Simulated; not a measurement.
# Cs2Ho2Au2, PBE: a self-consistent calculation at fixed positions

Program: an electronic-structure code (development build), plane waves with its own PAW datasets. The cell is a known structure type with other elements put in, then strained and with its atoms displaced. It was generated, and needn't be a real material.

## Input

Lengths are in Å, energies in eV and positions fractional. Keys for the starting density, mixing and convergence are left out.

```yaml
crystal:
  lattice:
    - [4.67705, -0.021126, 0.083147]
    - [-2.356821, 4.113573, -0.06462]
    - [0.184304, -0.058988, 10.284103]
  atoms:
    - { symbol: Cs, position: [0.980902, 0.997542, 0.979941] }
    - { symbol: Cs, position: [0.013887, 0.987615, 0.515511] }
    - { symbol: Ho, position: [0.359014, 0.679215, 0.731959] }
    - { symbol: Ho, position: [0.654338, 0.35911, 0.242993] }
    - { symbol: Au, position: [0.32952, 0.669678, 0.250254] }
    - { symbol: Au, position: [0.74828, 0.405553, 0.748606] }
kpoints:
  mp_grid: { grid: [5, 5, 2], shift: [0.5, 0.0, 0.0] }
magnetization:
  spin_polarized: false
scf:
  occupations: { method: fermi_dirac }
  lower_state_search: "off"
hamiltonian:
  pseudopotentials: { kind: paw }
  xc: pbe
basis:
  ecutwfc: 420
```

## Result

- Free energy: -60273.0938 eV per cell, -10045.5156 eV per atom (its zero depends on the PAW datasets)
- Energy extrapolated to zero smearing: -60272.3777 eV per cell
- Valence electrons: 98
- k-points at the start of the run: 26
- Spin: not polarised

Electrons near each atom are the smooth valence density's integral over a sphere (radii in Å: Cs 1.40, Ho 1.40, Au 1.40). The spheres may overlap, only waves up to 11 Å⁻¹ are summed, and the values aren't ionic charges.

| Atom | Electrons |
|---|---|
| Cs 1 | 6.71 |
| Cs 2 | 6.72 |
| Ho 3 | 19.22 |
| Ho 4 | 19.11 |
| Au 5 | 17.98 |
| Au 6 | 18.04 |

Long-wave Fourier components of the smooth valence density, as its integral over the cell times exp(-iG·r), in electrons:

| h k l | d, Å | Re | Im |
|---|---|---|---|
| 0 0 1 | 10.279 | -1.60 | 1.68 |
| 0 0 2 | 5.139 | -55.2 | -5.39 |
| 0 1 0 | 4.103 | -26.7 | 7.16 |
| 1 -1 0 | 4.077 | -17.7 | -0.99 |
| 1 0 0 | 4.047 | -16.9 | 2.72 |
| 1 -1 1 | 3.838 | -4.70 | -2.48 |
| 0 1 -1 | 3.825 | 6.45 | -1.65 |
| 1 0 1 | 3.798 | -0.78 | 9.23 |
| 0 1 1 | 3.796 | -5.54 | -3.01 |
| 1 -1 -1 | 3.743 | 6.04 | 0.47 |
| 1 0 -1 | 3.733 | 2.18 | -3.79 |
| 0 0 3 | 3.426 | 3.31 | 3.16 |
| 1 -1 2 | 3.252 | 31.5 | 2.79 |
| 0 1 -2 | 3.224 | 36.1 | -7.74 |

This state isn't known to be the ground state.
